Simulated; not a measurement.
# BaGa4, PBE: a self-consistent calculation at fixed positions

Program: an electronic-structure code (development build), plane waves with its own PAW datasets. The cell is a crystal's, with a point defect. It was generated, and needn't be a real material.

## Input

Lengths are in Å, energies in eV and positions fractional. Keys for the starting density, mixing and convergence are left out.

```yaml
crystal:
  lattice:
    - [0.009837, 4.688424, 0.021261]
    - [4.541704, 0.009837, -0.002201]
    - [2.278379, 2.32393, -5.465501]
  atoms:
    - { symbol: Ba, position: [0.760455, 0.237482, 0.505887] }
    - { symbol: Ga, position: [0.283789, 0.758519, 0.492953] }
    - { symbol: Ga, position: [0.399999, 0.400382, 0.253528] }
    - { symbol: Ga, position: [0.562215, 0.59293, 0.781872] }
    - { symbol: Ga, position: [0.004283, 0.995903, 0.007491] }
kpoints:
  mp_grid: { grid: [4, 4, 4], shift: [0.0, 0.0, 0.0] }
magnetization:
  spin_polarized: false
scf:
  occupations: { method: fermi_dirac }
  lower_state_search: "off"
hamiltonian:
  pseudopotentials: { kind: paw }
  xc: pbe
basis:
  ecutwfc: 420
```

## Result

- Free energy: -21079.7537 eV per cell, -4215.9507 eV per atom (its zero depends on the PAW datasets)
- Energy extrapolated to zero smearing: -21079.7117 eV per cell
- Valence electrons: 62
- k-points at the start of the run: 36
- Spin: not polarised

Electrons near each atom are the smooth valence density's integral over a sphere (radii in Å: Ba 1.40, Ga 1.40). The spheres may overlap, only waves up to 11 Å⁻¹ are summed, and the values aren't ionic charges.

| Atom | Electrons |
|---|---|
| Ba 1 | 7.65 |
| Ga 2 | 12.02 |
| Ga 3 | 12.12 |
| Ga 4 | 12.07 |
| Ga 5 | 11.59 |

Long-wave Fourier components of the smooth valence density, as the integral over the cell of the density times exp(-iG·r), in electrons:

| h k l | d, Å | Re | Im |
|---|---|---|---|
| 0 0 1 | 5.475 | -5.02 | -1.01 |
| 1 0 0 | 4.324 | -9.75 | -7.25 |
| 1 0 1 | 4.296 | -0.21 | 4.01 |
| 0 1 1 | 4.197 | -3.27 | -4.08 |
| 0 1 0 | 4.194 | -5.85 | 4.98 |
| 1 1 1 | 3.269 | 14.0 | 2.22 |
| 1 -1 0 | 3.255 | 15.0 | 3.37 |
| 1 0 -1 | 2.893 | 18.1 | 7.22 |
| 1 0 2 | 2.867 | 21.7 | -8.12 |
| 0 1 2 | 2.846 | 20.7 | 2.59 |
| 0 1 -1 | 2.844 | 16.1 | -3.90 |
| 1 1 0 | 2.814 | 27.6 | -1.21 |
| 1 -1 -1 | 2.807 | 23.2 | -1.46 |
| 1 1 2 | 2.800 | 15.3 | -2.15 |

This state isn't known to be the ground state.
